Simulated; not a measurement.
# S4Cr2Cu2, PBE: a self-consistent calculation at fixed positions

Program: an electronic-structure code (development build), plane waves with its own PAW datasets. The cell is disordered. It was generated, and needn't be a real material.

## Input

Lengths are in Å, energies in eV and positions fractional. Keys for the starting density, mixing and convergence are left out.

```yaml
crystal:
  lattice:
    - [6.046563, -1.191919, -0.09169]
    - [1.031481, 5.142953, -0.603123]
    - [1.364495, 0.330418, 4.424439]
  atoms:
    - { symbol: S, position: [0.367869, 0.110634, 0.790448] }
    - { symbol: S, position: [0.958615, 0.498602, 0.047034] }
    - { symbol: Cr, position: [0.984155, 0.984484, 0.192912] }
    - { symbol: Cr, position: [0.690834, 0.654205, 0.701747] }
    - { symbol: S, position: [0.563889, 0.382074, 0.216557] }
    - { symbol: S, position: [0.840795, 0.180574, 0.738488] }
    - { symbol: Cu, position: [0.503597, 0.889897, 0.2616] }
    - { symbol: Cu, position: [0.157502, 0.537175, 0.477936] }
kpoints:
  mp_grid: { grid: [3, 4, 4], shift: [0.5, 0.0, 0.0] }
magnetization:
  spin_polarized: false
scf:
  occupations: { method: fermi_dirac }
  lower_state_search: "off"
hamiltonian:
  pseudopotentials: { kind: paw }
  xc: pbe
basis:
  ecutwfc: 420
```

## Result

- Free energy: -23607.6310 eV per cell, -2950.9539 eV per atom (its zero depends on the PAW datasets)
- Energy extrapolated to zero smearing: -23607.3992 eV per cell
- Valence electrons: 90
- k-points at the start of the run: 26
- Spin: not polarised

Electrons near each atom are the smooth valence density's integral over a sphere (radii in Å: S 1.32, Cr 1.40, Cu 1.40). The spheres may overlap, only waves up to 11 Å⁻¹ are summed, and the values aren't ionic charges.

| Atom | Electrons |
|---|---|
| S 1 | 5.05 |
| S 2 | 5.24 |
| Cr 3 | 12.79 |
| Cr 4 | 12.79 |
| S 5 | 5.17 |
| S 6 | 5.20 |
| Cu 7 | 18.19 |
| Cu 8 | 18.16 |

Long-wave Fourier components of the smooth valence density, as the integral over the cell of the density times exp(-iG·r), in electrons:

| h k l | d, Å | Re | Im |
|---|---|---|---|
| 1 0 0 | 5.951 | -0.55 | 2.04 |
| 0 1 0 | 5.279 | -0.75 | 15.9 |
| 0 0 1 | 4.481 | -11.6 | -15.8 |
| 1 0 1 | 4.134 | -9.64 | 13.9 |
| 1 1 0 | 3.950 | -13.7 | -2.35 |
| 1 -1 0 | 3.949 | -6.64 | 14.2 |
| 0 1 1 | 3.446 | 22.2 | -24.8 |
| 0 1 -1 | 3.388 | 10.1 | 10.5 |
| 1 1 1 | 3.281 | 11.6 | -14.5 |
| 1 -1 1 | 3.230 | 20.9 | -1.65 |
| 1 0 -1 | 3.201 | 6.88 | 7.27 |
| 2 0 0 | 2.975 | 13.6 | -14.1 |
| 2 0 1 | 2.843 | 11.2 | -14.7 |
| 1 -1 -1 | 2.752 | -1.01 | -21.4 |

This state isn't known to be the ground state. Spin polarisation was switched off, and a magnetic state may lie much lower.
